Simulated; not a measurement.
# Sn2Mn2Co4, PBE +U: a self-consistent calculation at fixed positions

Program: an electronic-structure code (development build), plane waves with its own PAW datasets. The cell is a slab in vacuum. It was generated, and needn't be a real material.

## Input

Lengths are in Å, energies in eV and positions fractional. Keys for the starting density, mixing and convergence are left out.

```yaml
crystal:
  lattice:
    - [4.323373, 0.0, 0.0]
    - [2.154663, 3.729341, 0.0]
    - [0.0, 0.0, 22.91796556]
  atoms:
    - { symbol: Sn, position: [0.562644, 0.521586, 0.37088807] }
    - { symbol: Sn, position: [0.857465, 0.897963, 0.52609921] }
    - { symbol: Mn, position: [0.161093, 0.175746, 0.43060668], spin: 4.5 }
    - { symbol: Mn, position: [0.557252, 0.499414, 0.59879181], spin: -4.5 }
    - { symbol: Co, position: [0.560245, 0.519426, 0.47681012], spin: 3.0 }
    - { symbol: Co, position: [0.902289, 0.797124, 0.62911193], spin: -3.0 }
    - { symbol: Co, position: [0.828314, 0.85742, 0.40498693], spin: 3.0 }
    - { symbol: Co, position: [0.217933, 0.202915, 0.56547963], spin: -3.0 }
kpoints:
  mp_grid: { grid: [5, 5, 1], shift: [0.5, 0.0, 0.0] }
magnetization:
  spin_polarized: true
scf:
  occupations: { method: methfessel_paxton, width: 0.1326 }
hamiltonian:
  pseudopotentials: { kind: paw }
  xc: pbe
  hubbard:
    projectors: all-electron-ortho-atomic
    sites:
      - { species: Co, l: d, u_eff: 5.03 }
      - { species: Mn, l: d, u_eff: 5.76 }
efield:
  axis: 3
  dipole_correction: true
basis:
  ecutwfc: 420
```

## Result

- Free energy: -40333.0337 eV per cell, -5041.6292 eV per atom (its zero depends on the PAW datasets)
- Energy extrapolated to zero smearing: -40333.0337 eV per cell
- Valence electrons: 126
- k-points at the start of the run: 13
- Spin: collinear
- Total spin moment of the cell: about -0.8 μB

Electrons near each atom are the smooth valence density's integral over a sphere (radii in Å: Sn 1.40, Mn 1.40, Co 1.39). The spheres may overlap, only waves up to 11 Å⁻¹ are summed, and the values aren't ionic charges. The spin moments are the program's own, from other spheres that don't overlap.

| Atom | Electrons | Spin moment, μB |
|---|---|---|
| Sn 1 | 12.54 | -0.05 |
| Sn 2 | 12.61 | 0.00 |
| Mn 3 | 14.30 | 4.18 |
| Mn 4 | 14.19 | -4.30 |
| Co 5 | 16.69 | 1.77 |
| Co 6 | 16.42 | -1.88 |
| Co 7 | 16.69 | 1.80 |
| Co 8 | 16.59 | -1.86 |

Long-wave Fourier components of the smooth valence density, as its integral over the cell times exp(-iG·r), in electrons:

| h k l | d, Å | Re | Im |
|---|---|---|---|
| 0 0 1 | 22.918 | -107 | 1.64 |
| 0 0 2 | 11.459 | 58.4 | -2.10 |
| 0 0 3 | 7.639 | -5.32 | 0.81 |
| 0 0 4 | 5.729 | -30.1 | 1.79 |
| 0 0 5 | 4.584 | 38.4 | -4.14 |
| 0 0 6 | 3.820 | -25.6 | 4.48 |
| 1 0 0 | 3.744 | 0.21 | 17.2 |
| 1 1 0 | 3.737 | 3.60 | 3.42 |
| 0 1 0 | 3.729 | -5.15 | 9.10 |
| 1 0 1 | 3.695 | 2.70 | -6.48 |
| 1 0 -1 | 3.695 | -1.90 | -18.5 |
| 1 1 1 | 3.689 | -10.2 | -4.70 |
| 1 1 -1 | 3.689 | 4.78 | 3.05 |
| 0 1 1 | 3.681 | 1.37 | -3.78 |

A later search on this cell and these settings reached a state 32 meV per atom lower, so the state above isn't the ground state.
